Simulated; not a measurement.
# Tl4In2Nd, a composed functional: a self-consistent calculation at fixed positions

Program: an electronic-structure code (development build), plane waves with its own PAW datasets. The cell is a crystal's, with a point defect. It was generated, and needn't be a real material.

## Input

Lengths are in Å, energies in eV and positions fractional. Keys for the starting density, mixing and convergence are left out.

```yaml
crystal:
  lattice:
    - [-3.843888, -0.007703, 3.855754]
    - [3.852094, 0.008417, 3.86396]
    - [0.01612, 7.706785, 0.000714]
  atoms:
    - { symbol: Tl, position: [0.019172, 0.539437, 0.25671] }
    - { symbol: Tl, position: [0.503293, 0.011702, 0.751889] }
    - { symbol: Tl, position: [0.971235, 0.499732, 0.729485] }
    - { symbol: Tl, position: [0.51419, 0.948993, 0.255771] }
    - { symbol: In, position: [0.952986, 0.987359, 0.98979] }
    - { symbol: In, position: [0.576015, 0.468944, 0.502808] }
    - { symbol: Nd, position: [0.979386, 0.033548, 0.535977] }
kpoints:
  mp_grid: { grid: [4, 4, 3], shift: [0.5, 0.0, 0.5] }
magnetization:
  spin_polarized: false
scf:
  occupations: { method: fermi_dirac, width: 0.0522 }
  lower_state_search: "off"
hamiltonian:
  pseudopotentials: { kind: paw }
  xc: { exchange: slater, correlation: none }
basis:
  ecutwfc: 420
```

## Result

- Free energy: -61301.8971 eV per cell, -8757.4139 eV per atom (its zero depends on the PAW datasets)
- Energy extrapolated to zero smearing: -61301.7611 eV per cell
- Valence electrons: 92
- k-points at the start of the run: 24
- Spin: not polarised

Electrons near each atom are the smooth valence density's integral over a sphere (radii in Å: Tl 1.40, In 1.40, Nd 1.40). The spheres may overlap, only waves up to 11 Å⁻¹ are summed, and the values aren't ionic charges.

| Atom | Electrons |
|---|---|
| Tl 1 | 11.23 |
| Tl 2 | 11.28 |
| Tl 3 | 11.34 |
| Tl 4 | 11.22 |
| In 5 | 11.32 |
| In 6 | 11.44 |
| Nd 7 | 11.52 |

Long-wave Fourier components of the smooth valence density, as its integral over the cell times exp(-iG·r), in electrons:

| h k l | d, Å | Re | Im |
|---|---|---|---|
| 0 0 1 | 7.707 | -14.1 | 3.62 |
| 0 1 0 | 5.456 | 10.3 | 1.57 |
| 1 0 0 | 5.444 | 11.1 | 11.2 |
| 0 1 1 | 4.460 | 18.3 | 7.23 |
| 1 0 -1 | 4.453 | 10.3 | -5.52 |
| 0 1 -1 | 4.447 | 5.38 | 1.61 |
| 1 0 1 | 4.441 | 4.92 | -0.71 |
| 1 1 0 | 3.860 | -7.90 | 0.51 |
| 0 0 2 | 3.853 | -8.53 | -3.55 |
| 1 -1 0 | 3.848 | -9.65 | -0.47 |
| 1 1 1 | 3.451 | -4.42 | 8.01 |
| 1 1 -1 | 3.451 | -7.82 | 4.30 |
| 1 -1 -1 | 3.449 | -7.07 | 2.87 |
| 1 -1 1 | 3.437 | -0.47 | 6.34 |

This state isn't known to be the ground state.
